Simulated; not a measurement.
# CoO6BaPr, r2SCAN +U: a self-consistent calculation at fixed positions

Program: an electronic-structure code (development build), plane waves with its own PAW datasets. The cell is a crystal's, with a point defect. It was generated, and needn't be a real material.

## Input

Lengths are in Å, energies in eV and positions fractional. Keys for the starting density, mixing and convergence are left out.

```yaml
crystal:
  lattice:
    - [4.014774, -0.008067, -0.002408]
    - [-0.008067, 3.973046, 0.087456]
    - [-0.004703, 0.170776, 7.455355]
  atoms:
    - { symbol: Co, position: [0.503808, 0.500172, 0.746661] }
    - { symbol: O, position: [0.49606, 0.004462, 0.220332] }
    - { symbol: O, position: [0.001952, 0.505998, 0.218193] }
    - { symbol: O, position: [0.496084, 0.997441, 0.773303] }
    - { symbol: O, position: [0.992759, 0.487893, 0.779173] }
    - { symbol: Ba, position: [0.987171, 0.001027, 0.010307] }
    - { symbol: Pr, position: [0.997103, 0.997989, 0.49964] }
    - { symbol: O, position: [0.494869, 0.50605, 0.997884] }
    - { symbol: O, position: [0.509093, 0.495051, 0.499367] }
kpoints:
  mp_grid: { grid: [5, 5, 3], shift: [0.0, 0.5, 0.0] }
magnetization:
  spin_polarized: false
scf:
  occupations: { method: fermi_dirac }
hamiltonian:
  pseudopotentials: { kind: paw }
  xc: r2scan
  hubbard:
    projectors: all-electron-ortho-atomic
    sites:
      - { species: Co, l: d, u_eff: 5.11 }
      - { species: Pr, l: f, u_eff: 2.64 }
basis:
  ecutwfc: 500
```

## Result

- Free energy: -21447.0265 eV per cell, -2383.0029 eV per atom (its zero depends on the PAW datasets)
- Energy extrapolated to zero smearing: -21446.8756 eV per cell
- Valence electrons: 76
- k-points at the start of the run: 38
- Spin: not polarised

Electrons near each atom are the smooth valence density's integral over a sphere (radii in Å: Co 1.39, O 0.95, Ba 1.40, Pr 1.40). The spheres may overlap, only waves up to 11 Å⁻¹ are summed, and the values aren't ionic charges.

| Atom | Electrons |
|---|---|
| Co 1 | 17.45 |
| O 2 | 5.34 |
| O 3 | 5.35 |
| O 4 | 5.64 |
| O 5 | 5.64 |
| Ba 6 | 7.53 |
| Pr 7 | 10.04 |
| O 8 | 5.42 |
| O 9 | 5.57 |

Eigenvalues of the Hubbard occupation matrices (for one spin):

- Co 1 3d: 0.27 0.38 0.98 0.98 0.99
- Pr 7 4f: 0.01 0.01 0.01 0.03 0.03 0.04 0.96

Long-wave Fourier components of the smooth valence density, as its integral over the cell times exp(-iG·r), in electrons:

| h k l | d, Å | Re | Im |
|---|---|---|---|
| 0 0 1 | 7.450 | 1.10 | 15.5 |
| 1 0 0 | 4.015 | -11.3 | 0.96 |
| 0 1 0 | 3.970 | -11.3 | -0.15 |
| 0 0 2 | 3.725 | -10.4 | -1.47 |
| 0 1 1 | 3.571 | -1.68 | -13.5 |
| 1 0 -1 | 3.536 | -0.94 | 13.4 |
| 1 0 1 | 3.533 | -2.09 | -13.9 |
| 0 1 -1 | 3.440 | -2.26 | 13.6 |
| 1 -1 0 | 2.829 | 11.6 | -0.31 |
| 1 1 0 | 2.817 | 11.6 | -0.55 |
| 0 1 2 | 2.779 | 11.3 | 0.07 |
| 1 0 -2 | 2.732 | 11.3 | 0.01 |
| 1 0 2 | 2.729 | 11.2 | 0.40 |
| 1 -1 -1 | 2.674 | -5.03 | -10.4 |

This state isn't known to be the ground state.
